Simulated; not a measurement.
# Si4As8, PBE: a self-consistent calculation at fixed positions

Program: an electronic-structure code (development build), plane waves with its own PAW datasets. The cell is a crystal's, with a point defect. It was generated, and needn't be a real material.

## Input

Lengths are in Å, energies in eV and positions fractional. Keys for the starting density, mixing and convergence are left out.

```yaml
crystal:
  lattice:
    - [5.970044, 0.055778, -0.106204]
    - [0.055778, 5.938873, 0.032118]
    - [-0.106204, 0.032118, 5.864852]
  atoms:
    - { symbol: Si, position: [0.036155, 0.977406, 0.019878] }
    - { symbol: Si, position: [0.454113, 0.014094, 0.501488] }
    - { symbol: As, position: [0.495422, 0.480305, 0.998929] }
    - { symbol: Si, position: [0.98292, 0.516432, 0.519225] }
    - { symbol: Si, position: [0.385337, 0.406744, 0.385255] }
    - { symbol: As, position: [0.103617, 0.591032, 0.877241] }
    - { symbol: As, position: [0.896565, 0.132613, 0.626474] }
    - { symbol: As, position: [0.597925, 0.898906, 0.102588] }
    - { symbol: As, position: [0.620946, 0.61171, 0.625461] }
    - { symbol: As, position: [0.883296, 0.394413, 0.123887] }
    - { symbol: As, position: [0.141378, 0.888301, 0.387927] }
    - { symbol: As, position: [0.393347, 0.136508, 0.885648] }
kpoints:
  mp_grid: { grid: [3, 3, 3], shift: [0.0, 0.0, 0.5] }
magnetization:
  spin_polarized: false
scf:
  occupations: { method: fermi_dirac }
  lower_state_search: "off"
hamiltonian:
  pseudopotentials: { kind: paw }
  xc: pbe
basis:
  ecutwfc: 420
```

## Result

- Free energy: -41387.3726 eV per cell, -3448.9477 eV per atom (its zero depends on the PAW datasets)
- Energy extrapolated to zero smearing: -41387.3185 eV per cell
- Valence electrons: 136
- k-points at the start of the run: 14
- Spin: not polarised

Electrons near each atom are the smooth valence density's integral over a sphere (radii in Å: Si 1.40, As 1.40). The spheres may overlap, only waves up to 11 Å⁻¹ are summed, and the values aren't ionic charges.

| Atom | Electrons |
|---|---|
| Si 1 | 3.48 |
| Si 2 | 3.72 |
| As 3 | 14.55 |
| Si 4 | 3.76 |
| Si 5 | 3.47 |
| As 6 | 14.47 |
| As 7 | 14.11 |
| As 8 | 14.26 |
| As 9 | 14.34 |
| As 10 | 14.26 |
| As 11 | 14.53 |
| As 12 | 14.61 |

Long-wave Fourier components of the smooth valence density, as its integral over the cell times exp(-iG·r), in electrons:

| h k l | d, Å | Re | Im |
|---|---|---|---|
| 1 0 0 | 5.966 | -4.02 | 3.75 |
| 0 1 0 | 5.938 | -5.99 | 1.37 |
| 0 0 1 | 5.862 | 18.9 | 9.16 |
| 1 0 -1 | 4.259 | -18.6 | 0.43 |
| 1 1 0 | 4.249 | 5.20 | -11.7 |
| 0 1 1 | 4.196 | -9.36 | -14.3 |
| 1 -1 0 | 4.169 | -3.44 | -3.90 |
| 0 1 -1 | 4.148 | -20.6 | -0.06 |
| 1 0 1 | 4.108 | -15.0 | -5.93 |
| 1 1 -1 | 3.469 | -15.1 | 13.2 |
| 1 -1 -1 | 3.452 | -10.9 | -8.62 |
| 1 1 1 | 3.412 | -29.8 | 11.6 |
| 1 -1 1 | 3.345 | -14.8 | 9.48 |
| 2 0 0 | 2.983 | 23.4 | -7.61 |

This state isn't known to be the ground state.
